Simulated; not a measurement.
# Li4Co2S4, r2SCAN +U: a self-consistent calculation at fixed positions

Program: an electronic-structure code (development build), plane waves with its own PAW datasets. The cell is a known structure type with other elements put in, at an estimated volume. It was generated, and needn't be a real material.

## Input

Lengths are in Å, energies in eV and positions fractional. Keys for the starting density, mixing and convergence are left out.

```yaml
crystal:
  lattice:
    - [0.0, 6.25369485, 0.0]
    - [-1.80528701, 3.12684743, 5.9927615]
    - [1.80528701, 3.12684743, 5.9927615]
  atoms:
    - { symbol: Li, position: [0.47115, 0.19545, 0.19555], spin: 0.0 }
    - { symbol: Li, position: [0.97115, 0.69545, 0.69555], spin: 0.0 }
    - { symbol: Li, position: [0.02885, 0.30455, 0.30445], spin: 0.0 }
    - { symbol: Li, position: [0.52885, 0.80455, 0.80445], spin: 0.0 }
    - { symbol: Co, position: [0.0, 0.0, 0.0], spin: 3.0 }
    - { symbol: Co, position: [0.5, 0.5, 0.5], spin: 3.0 }
    - { symbol: S, position: [0.20885, 0.12455, 0.12445], spin: 0.0 }
    - { symbol: S, position: [0.70885, 0.62455, 0.62445], spin: 0.0 }
    - { symbol: S, position: [0.29115, 0.37545, 0.37555], spin: 0.0 }
    - { symbol: S, position: [0.79115, 0.87545, 0.87555], spin: 0.0 }
kpoints:
  mp_grid: { grid: [3, 5, 5], shift: [0.0, 0.5, 0.5] }
magnetization:
  spin_polarized: true
scf:
  occupations: { method: cold, width: 0.0112 }
hamiltonian:
  pseudopotentials: { kind: paw }
  xc: r2scan
  hubbard:
    projectors: all-electron-ortho-atomic
    sites: [{ species: Co, l: d, u_eff: 3.64 }]
basis:
  ecutwfc: 500
```

## Result

- Free energy: -14713.9527 eV per cell, -1471.3953 eV per atom (its zero depends on the PAW datasets)
- Energy extrapolated to zero smearing: -14713.9527 eV per cell
- Valence electrons: 70
- k-points at the start of the run: 38
- Spin: collinear
- Total spin moment of the cell: about 6.0 μB

Electrons near each atom are the smooth valence density's integral over a sphere (radii in Å: Li 1.40, Co 1.39, S 1.32). The spheres may overlap, only waves up to 11 Å⁻¹ are summed, and the values aren't ionic charges. The spin moments are the program's own, from other spheres that don't overlap.

| Atom | Electrons | Spin moment, μB |
|---|---|---|
| Li 1 | 3.68 | 0.01 |
| Li 2 | 3.68 | 0.01 |
| Li 3 | 3.68 | 0.01 |
| Li 4 | 3.68 | 0.01 |
| Co 5 | 15.98 | 2.69 |
| Co 6 | 15.98 | 2.69 |
| S 7 | 5.59 | 0.07 |
| S 8 | 5.59 | 0.07 |
| S 9 | 5.59 | 0.07 |
| S 10 | 5.59 | 0.07 |

Long-wave Fourier components of the smooth valence density, as its integral over the cell times exp(-iG·r), in electrons:

| h k l | d, Å | Re | Im |
|---|---|---|---|
| 0 1 1 | 5.993 | 23.1 | 0.00 |
| 1 1 0 | 3.127 | 15.6 | 0.00 |
| 1 0 1 | 3.127 | 15.7 | 0.00 |
| 2 1 1 | 3.127 | 15.7 | 0.00 |
| 0 2 2 | 2.996 | 15.4 | 0.00 |
| 1 2 1 | 2.772 | 22.5 | 0.00 |
| 1 1 2 | 2.772 | 22.6 | 0.00 |
| 1 0 -1 | 2.772 | 30.8 | 0.00 |
| 1 -1 0 | 2.772 | 30.8 | 0.00 |
| 2 2 2 | 2.772 | 30.8 | 0.00 |
| 2 0 0 | 2.772 | 22.5 | 0.00 |
| 1 3 2 | 2.163 | 16.6 | 0.00 |
| 1 2 3 | 2.163 | 16.8 | 0.00 |
| 1 -2 -1 | 2.163 | 27.1 | 0.00 |

This state isn't known to be the ground state.
